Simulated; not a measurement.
# Re4Si4, a composed functional: a self-consistent calculation at fixed positions

Program: an electronic-structure code (development build), plane waves with its own PAW datasets. The cell matches entry 4124670 of the Crystallography Open Database, at 1.001 times its volume per atom.

## Input

Lengths are in Å, energies in eV and positions fractional. Keys for the starting density, mixing and convergence are left out.

```yaml
crystal:
  lattice:
    - [4.776025, 0.0, 0.0]
    - [0.0, 4.776025, 0.0]
    - [0.0, 0.0, 4.776025]
  atoms:
    - { symbol: Re, position: [0.14, 0.14, 0.14] }
    - { symbol: Re, position: [0.36, 0.86, 0.64] }
    - { symbol: Re, position: [0.64, 0.36, 0.86] }
    - { symbol: Re, position: [0.86, 0.64, 0.36] }
    - { symbol: Si, position: [0.84, 0.84, 0.84] }
    - { symbol: Si, position: [0.66, 0.16, 0.34] }
    - { symbol: Si, position: [0.34, 0.66, 0.16] }
    - { symbol: Si, position: [0.16, 0.34, 0.66] }
kpoints:
  mp_grid: { grid: [4, 4, 4], shift: [0.5, 0.5, 0.5] }
magnetization:
  spin_polarized: false
scf:
  occupations: { method: gaussian, width: 0.0248 }
  lower_state_search: "off"
hamiltonian:
  pseudopotentials: { kind: paw }
  xc: { exchange: pbe, correlation: lda }
basis:
  ecutwfc: 420
```

## Result

- Free energy: -46420.3673 eV per cell, -5802.5459 eV per atom (its zero depends on the PAW datasets)
- Energy extrapolated to zero smearing: -46420.3656 eV per cell
- Valence electrons: 76
- k-points at the start of the run: 4
- Spin: not polarised

Electrons near each atom are the smooth valence density's integral over a sphere (radii in Å: Re 1.40, Si 1.40). The spheres may overlap, only waves up to 11 Å⁻¹ are summed, and the values aren't ionic charges.

| Atom | Electrons |
|---|---|
| Re 1 | 14.02 |
| Re 2 | 14.02 |
| Re 3 | 14.02 |
| Re 4 | 14.02 |
| Si 5 | 4.03 |
| Si 6 | 4.03 |
| Si 7 | 4.03 |
| Si 8 | 4.03 |

Long-wave Fourier components of the smooth valence density, as its integral over the cell times exp(-iG·r), in electrons:

| h k l | d, Å | Re | Im |
|---|---|---|---|
| 0 1 1 | 3.377 | 0.00 | -15.6 |
| 0 1 -1 | 3.377 | 0.00 | -15.6 |
| 1 0 1 | 3.377 | 0.00 | -15.6 |
| 1 0 -1 | 3.377 | 0.00 | 15.6 |
| 1 1 0 | 3.377 | 0.00 | -15.6 |
| 1 -1 0 | 3.377 | 0.00 | -15.6 |
| 1 1 1 | 2.757 | 8.37 | 11.7 |
| 1 1 -1 | 2.757 | 8.37 | -11.7 |
| 1 -1 1 | 2.757 | 8.37 | -11.7 |
| 1 -1 -1 | 2.757 | 8.37 | 11.7 |
| 0 0 2 | 2.388 | -5.36 | 0.00 |
| 0 2 0 | 2.388 | -5.36 | 0.00 |
| 2 0 0 | 2.388 | -5.36 | 0.00 |
| 0 1 2 | 2.136 | 0.00 | -12.5 |

This state isn't known to be the ground state.
